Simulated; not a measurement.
# Sn2CeGa3, a composed functional: a self-consistent calculation at fixed positions

Program: an electronic-structure code (development build), plane waves with its own PAW datasets. The cell is a known structure type with other elements put in, then strained and with its atoms displaced. It was generated, and needn't be a real material.

## Input

Lengths are in Å, energies in eV and positions fractional. Keys for the starting density, mixing and convergence are left out.

```yaml
crystal:
  lattice:
    - [5.559147, 0.060806, 0.115711]
    - [-2.726913, 4.885495, -0.033215]
    - [0.091209, 0.022428, 4.388876]
  atoms:
    - { symbol: Sn, position: [0.292533, 0.605215, 0.991765] }
    - { symbol: Sn, position: [0.684863, 0.328639, 0.014438] }
    - { symbol: Ce, position: [0.00734, 0.973755, 0.074033] }
    - { symbol: Ga, position: [0.533915, 0.996375, 0.446304] }
    - { symbol: Ga, position: [0.456252, 0.440288, 0.451448] }
    - { symbol: Ga, position: [0.976755, 0.531842, 0.596315] }
kpoints:
  mp_grid: { grid: [4, 4, 4], shift: [0.0, 0.5, 0.5] }
magnetization:
  spin_polarized: false
scf:
  occupations: { method: cold, width: 0.1261 }
  lower_state_search: "off"
hamiltonian:
  pseudopotentials: { kind: paw }
  xc:
    exchange: { pbe: { weight: 1.0, kappa: 0.453, mu: 0.1507 } }
    correlation: lda
basis:
  ecutwfc: 420
```

## Result

- Free energy: -29934.0149 eV per cell, -4989.0025 eV per atom (its zero depends on the PAW datasets)
- Energy extrapolated to zero smearing: -29934.0114 eV per cell
- Valence electrons: 79
- k-points at the start of the run: 32
- Spin: not polarised

Electrons near each atom are the smooth valence density's integral over a sphere (radii in Å: Sn 1.40, Ce 1.40, Ga 1.40). The spheres may overlap, only waves up to 11 Å⁻¹ are summed, and the values aren't ionic charges.

| Atom | Electrons |
|---|---|
| Sn 1 | 12.63 |
| Sn 2 | 12.74 |
| Ce 3 | 9.44 |
| Ga 4 | 12.17 |
| Ga 5 | 12.27 |
| Ga 6 | 12.44 |

Long-wave Fourier components of the smooth valence density, as its integral over the cell times exp(-iG·r), in electrons:

| h k l | d, Å | Re | Im |
|---|---|---|---|
| 0 1 0 | 4.915 | -16.2 | -3.24 |
| 1 0 0 | 4.881 | -9.85 | 0.04 |
| 1 -1 0 | 4.792 | -13.4 | -2.44 |
| 0 0 1 | 4.386 | -1.51 | -4.48 |
| 1 0 1 | 3.331 | 9.01 | 7.81 |
| 0 1 1 | 3.288 | -1.99 | -8.19 |
| 1 -1 1 | 3.287 | 3.65 | -5.25 |
| 0 1 -1 | 3.257 | 3.33 | 8.15 |
| 1 0 -1 | 3.198 | 8.39 | -10.2 |
| 1 -1 -1 | 3.186 | 1.98 | 8.47 |
| 1 1 0 | 2.849 | 7.58 | 12.0 |
| 1 -2 0 | 2.796 | 9.01 | 4.27 |
| 2 -1 0 | 2.777 | 10.3 | -11.5 |
| 0 2 0 | 2.457 | 22.1 | 2.77 |

This state isn't known to be the ground state.
